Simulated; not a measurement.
# Mn9P4, r2SCAN: a self-consistent calculation at fixed positions

Program: an electronic-structure code (development build), plane waves with its own PAW datasets. The cell is a crystal's, with a point defect. It was generated, and needn't be a real material.

## Input

Lengths are in Å, energies in eV and positions fractional. Keys for the starting density, mixing and convergence are left out.

```yaml
crystal:
  lattice:
    - [-0.030618, 4.912914, 0.007099]
    - [6.287698, -2.495418, -0.017128]
    - [0.747506, -0.012388, -5.554263]
  atoms:
    - { symbol: Mn, position: [0.998099, 0.808225, 0.936838] }
    - { symbol: Mn, position: [0.815513, 0.784821, 0.458371] }
    - { symbol: Mn, position: [0.023736, 0.198808, 0.05372] }
    - { symbol: Mn, position: [0.831497, 0.453045, 0.697829] }
    - { symbol: Mn, position: [0.383748, 0.548164, 0.791735] }
    - { symbol: Mn, position: [0.18243, 0.550867, 0.297253] }
    - { symbol: Mn, position: [0.613576, 0.437224, 0.193629] }
    - { symbol: Mn, position: [0.600536, 0.005511, 0.741746] }
    - { symbol: Mn, position: [0.414991, 0.004807, 0.261599] }
    - { symbol: P, position: [0.397931, 0.22949, 0.931162] }
    - { symbol: P, position: [0.189423, 0.766475, 0.581189] }
    - { symbol: P, position: [0.599101, 0.776906, 0.072501] }
    - { symbol: P, position: [0.797108, 0.223575, 0.423216] }
kpoints:
  mp_grid: { grid: [4, 3, 3], shift: [0.0, 0.5, 0.5] }
magnetization:
  spin_polarized: false
scf:
  occupations: { method: fermi_dirac }
  lower_state_search: "off"
hamiltonian:
  pseudopotentials: { kind: paw }
  xc: r2scan
total_charge: -2
basis:
  ecutwfc: 500
```

## Result

- Free energy: -38138.4470 eV per cell, -2933.7267 eV per atom (its zero depends on the PAW datasets)
- Energy extrapolated to zero smearing: -38138.1367 eV per cell
- Valence electrons: 157
- k-points at the start of the run: 19
- Spin: not polarised

Electrons near each atom are the smooth valence density's integral over a sphere (radii in Å: Mn 1.40, P 1.39). The spheres may overlap, only waves up to 11 Å⁻¹ are summed, and the values aren't ionic charges.

| Atom | Electrons |
|---|---|
| Mn 1 | 15.02 |
| Mn 2 | 15.02 |
| Mn 3 | 15.17 |
| Mn 4 | 15.13 |
| Mn 5 | 15.13 |
| Mn 6 | 14.97 |
| Mn 7 | 15.16 |
| Mn 8 | 15.21 |
| Mn 9 | 15.24 |
| P 10 | 6.08 |
| P 11 | 6.00 |
| P 12 | 5.69 |
| P 13 | 5.48 |

Long-wave Fourier components of the smooth valence density, as its integral over the cell times exp(-iG·r), in electrons:

| h k l | d, Å | Re | Im |
|---|---|---|---|
| 0 1 0 | 6.214 | -9.99 | 11.3 |
| 0 0 1 | 5.553 | 10.4 | -2.39 |
| 1 -1 0 | 4.587 | -6.58 | -2.49 |
| 1 0 0 | 4.550 | -1.46 | 10.2 |
| 0 1 1 | 4.451 | -2.48 | -14.0 |
| 0 1 -1 | 3.887 | 9.90 | -11.3 |
| 1 -1 -1 | 3.632 | 19.9 | 3.60 |
| 1 0 1 | 3.603 | -7.56 | -10.3 |
| 1 -1 1 | 3.449 | 6.53 | -1.03 |
| 1 0 -1 | 3.441 | 16.9 | -12.0 |
| 1 -2 0 | 3.186 | -16.2 | -10.5 |
| 1 1 0 | 3.148 | -3.53 | 8.92 |
| 0 2 0 | 3.107 | 21.5 | 4.80 |
| 1 -2 -1 | 2.899 | -14.2 | 14.0 |

This state isn't known to be the ground state.
